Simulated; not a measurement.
# Pt2Se4, r2SCAN: a self-consistent calculation at fixed positions

Program: an electronic-structure code (development build), plane waves with its own PAW datasets. The cell is strained, with displaced atoms. It was generated, and needn't be a real material.

## Input

Lengths are in Å, energies in eV and positions fractional. Keys for the starting density, mixing and convergence are left out.

```yaml
crystal:
  lattice:
    - [1.863945, 3.260369, -5.039679]
    - [-1.901688, 3.29633, 0.009027]
    - [1.858932, 3.285815, 5.054046]
  atoms:
    - { symbol: Pt, position: [0.998706, 0.002552, 0.008183] }
    - { symbol: Pt, position: [0.501777, 0.987208, 0.508001] }
    - { symbol: Se, position: [0.046878, 0.33341, 0.295418] }
    - { symbol: Se, position: [0.539726, 0.344598, 0.786969] }
    - { symbol: Se, position: [0.462859, 0.686952, 0.21543] }
    - { symbol: Se, position: [0.969215, 0.665907, 0.707003] }
kpoints:
  mp_grid: { grid: [4, 6, 4], shift: [0.0, 0.0, 0.0] }
magnetization:
  spin_polarized: false
scf:
  occupations: { method: fermi_dirac, width: 0.0422 }
  lower_state_search: "off"
hamiltonian:
  pseudopotentials: { kind: paw }
  xc: r2scan
basis:
  ecutwfc: 500
```

## Result

- Free energy: -46988.5783 eV per cell, -7831.4297 eV per atom (its zero depends on the PAW datasets)
- Energy extrapolated to zero smearing: -46988.5746 eV per cell
- Valence electrons: 100
- k-points at the start of the run: 52
- Spin: not polarised

Electrons near each atom are the smooth valence density's integral over a sphere (radii in Å: Pt 1.40, Se 1.40). The spheres may overlap, only waves up to 11 Å⁻¹ are summed, and the values aren't ionic charges.

| Atom | Electrons |
|---|---|
| Pt 1 | 17.12 |
| Pt 2 | 17.19 |
| Se 3 | 15.10 |
| Se 4 | 15.13 |
| Se 5 | 15.07 |
| Se 6 | 15.00 |

Long-wave Fourier components of the smooth valence density, as its integral over the cell times exp(-iG·r), in electrons:

| h k l | d, Å | Re | Im |
|---|---|---|---|
| 0 0 1 | 5.467 | -1.42 | 0.00 |
| 1 0 0 | 5.458 | -0.05 | -0.85 |
| 1 0 -1 | 5.047 | 29.1 | 1.48 |
| 0 1 1 | 3.567 | 1.26 | -3.04 |
| 1 1 0 | 3.555 | -0.61 | -1.87 |
| 1 1 1 | 3.284 | -1.04 | 1.67 |
| 0 1 0 | 3.283 | 1.04 | 1.79 |
| 1 0 1 | 3.248 | 1.62 | -0.40 |
| 1 0 -2 | 2.990 | 0.56 | 1.11 |
| 2 0 -1 | 2.986 | -1.05 | 0.05 |
| 0 1 2 | 2.759 | 54.5 | -3.53 |
| 1 -1 -1 | 2.756 | -15.6 | -0.69 |
| 1 1 -1 | 2.748 | 55.4 | -0.85 |
| 2 1 0 | 2.747 | -14.3 | 4.25 |

This state isn't known to be the ground state.
